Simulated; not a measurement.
# K2GaF6, r2SCAN with spin-orbit coupling: a self-consistent calculation at fixed positions

Program: an electronic-structure code (development build), plane waves with its own PAW datasets. The cell is a known structure type with other elements put in, then strained and with its atoms displaced. It was generated, and needn't be a real material.

## Input

Lengths are in Å, energies in eV and positions fractional. Keys for the starting density, mixing and convergence are left out.

```yaml
crystal:
  lattice:
    - [2.767667, 4.786939, -0.000801]
    - [-2.76464, 4.78519, -0.005574]
    - [0.003949, -0.003045, 4.579764]
  atoms:
    - { symbol: K, position: [0.354941, 0.337791, 0.724026] }
    - { symbol: K, position: [0.662534, 0.668912, 0.298743] }
    - { symbol: Ga, position: [0.997229, 0.986645, 0.979306] }
    - { symbol: F, position: [0.149051, 0.704518, 0.210765] }
    - { symbol: F, position: [0.127082, 0.178059, 0.223426] }
    - { symbol: F, position: [0.701767, 0.168129, 0.237229] }
    - { symbol: F, position: [0.892711, 0.273473, 0.750662] }
    - { symbol: F, position: [0.265059, 0.842362, 0.768556] }
    - { symbol: F, position: [0.848997, 0.854469, 0.801081] }
kpoints:
  mp_grid: { grid: [4, 4, 4], shift: [0.0, 0.0, 0.0] }
magnetization:
  noncollinear: true
  spin_orbit: true
scf:
  occupations: { method: methfessel_paxton, width: 0.0214 }
hamiltonian:
  pseudopotentials: { kind: paw_fr }
  xc: r2scan
basis:
  ecutwfc: 500
```

## Result

- Free energy: -11733.2441 eV per cell, -1303.6938 eV per atom (its zero depends on the PAW datasets)
- Energy extrapolated to zero smearing: -11733.2437 eV per cell
- Valence electrons: 73
- k-points at the start of the run: 36
- Spin: spinor wavefunctions, with every site's spin moment under 0.01 μB

Electrons near each atom are the smooth valence density's integral over a sphere (radii in Å: K 1.40, Ga 1.40, F 0.96). The spheres may overlap, only waves up to 11 Å⁻¹ are summed, and the values aren't ionic charges.

| Atom | Electrons |
|---|---|
| K 1 | 7.84 |
| K 2 | 7.82 |
| Ga 3 | 16.56 |
| F 4 | 6.80 |
| F 5 | 6.67 |
| F 6 | 6.71 |
| F 7 | 6.76 |
| F 8 | 6.89 |
| F 9 | 6.93 |

Long-wave Fourier components of the smooth valence density, as its integral over the cell times exp(-iG·r), in electrons:

| h k l | d, Å | Re | Im |
|---|---|---|---|
| 1 0 0 | 4.791 | 17.6 | -0.21 |
| 0 1 0 | 4.788 | 14.4 | -0.02 |
| 1 1 0 | 4.786 | 17.5 | 1.90 |
| 0 0 1 | 4.580 | 13.3 | 1.53 |
| 0 1 -1 | 3.313 | 11.3 | -0.69 |
| 1 0 1 | 3.312 | 16.3 | 1.13 |
| 1 1 -1 | 3.311 | 14.3 | 1.16 |
| 1 0 -1 | 3.309 | 9.80 | -3.33 |
| 1 1 1 | 3.307 | 8.05 | 5.68 |
| 0 1 1 | 3.306 | 13.1 | 5.04 |
| 1 -1 0 | 2.766 | 9.50 | 1.36 |
| 2 1 0 | 2.765 | 9.60 | -4.13 |
| 1 2 0 | 2.763 | 7.85 | 2.36 |
| 2 0 0 | 2.396 | -5.50 | -1.34 |

A later search on this cell and these settings reached a lower state, so the state above isn't the ground state.
